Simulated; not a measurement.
# F6CdSi, r2SCAN: a self-consistent calculation at fixed positions

Program: an electronic-structure code (development build), plane waves with its own PAW datasets. The cell is a known structure type with other elements put in, at an estimated volume. It was generated, and needn't be a real material.

## Input

Lengths are in Å, energies in eV and positions fractional. Keys for the starting density, mixing and convergence are left out.

```yaml
crystal:
  lattice:
    - [5.122407, 0.0, 0.0]
    - [-2.561204, 4.436137, 0.0]
    - [-2.561204, 1.478712, 4.878527]
  atoms:
    - { symbol: F, position: [0.248, 0.085, 0.787] }
    - { symbol: F, position: [0.915, 0.376, 0.787] }
    - { symbol: F, position: [0.624, 0.752, 0.787] }
    - { symbol: F, position: [0.752, 0.915, 0.213] }
    - { symbol: F, position: [0.085, 0.624, 0.213] }
    - { symbol: F, position: [0.376, 0.248, 0.213] }
    - { symbol: Cd, position: [0.5, 0.5, 0.5] }
    - { symbol: Si, position: [0.0, 0.0, 0.0] }
kpoints:
  mp_grid: { grid: [4, 4, 4], shift: [0.0, 0.0, 0.0] }
magnetization:
  spin_polarized: false
scf:
  occupations: { method: fermi_dirac }
  lower_state_search: "off"
hamiltonian:
  pseudopotentials: { kind: paw }
  xc: r2scan
basis:
  ecutwfc: 500
```

## Result

- Free energy: -13770.2491 eV per cell, -1721.2811 eV per atom (its zero depends on the PAW datasets)
- Energy extrapolated to zero smearing: -13770.2491 eV per cell
- Valence electrons: 66
- k-points at the start of the run: 14
- Spin: not polarised

Electrons near each atom are the smooth valence density's integral over a sphere (radii in Å: F 0.96, Cd 1.40, Si 1.40). The spheres may overlap, only waves up to 11 Å⁻¹ are summed, and the values aren't ionic charges.

| Atom | Electrons |
|---|---|
| F 1 | 6.72 |
| F 2 | 6.72 |
| F 3 | 6.72 |
| F 4 | 6.72 |
| F 5 | 6.72 |
| F 6 | 6.72 |
| Cd 7 | 18.58 |
| Si 8 | 4.07 |

Long-wave Fourier components of the smooth valence density, as its integral over the cell times exp(-iG·r), in electrons:

| h k l | d, Å | Re | Im |
|---|---|---|---|
| 0 0 1 | 4.878 | -5.73 | 0.00 |
| 0 1 0 | 4.245 | -12.3 | 0.00 |
| 1 0 0 | 4.245 | -12.3 | 0.00 |
| 1 -1 -1 | 4.245 | -12.3 | 0.00 |
| 0 1 1 | 3.793 | 19.4 | 0.00 |
| 1 0 -1 | 3.793 | 19.4 | 0.00 |
| 1 -1 0 | 3.793 | 19.4 | 0.00 |
| 0 1 -1 | 2.823 | 11.7 | 0.00 |
| 1 0 1 | 2.823 | 11.7 | 0.00 |
| 1 -1 -2 | 2.823 | 11.7 | 0.00 |
| 1 -2 -1 | 2.561 | -2.11 | 0.00 |
| 2 -1 -1 | 2.561 | -2.11 | 0.00 |
| 1 1 0 | 2.561 | -2.11 | 0.00 |
| 0 1 2 | 2.443 | -11.8 | 0.00 |

This state isn't known to be the ground state.
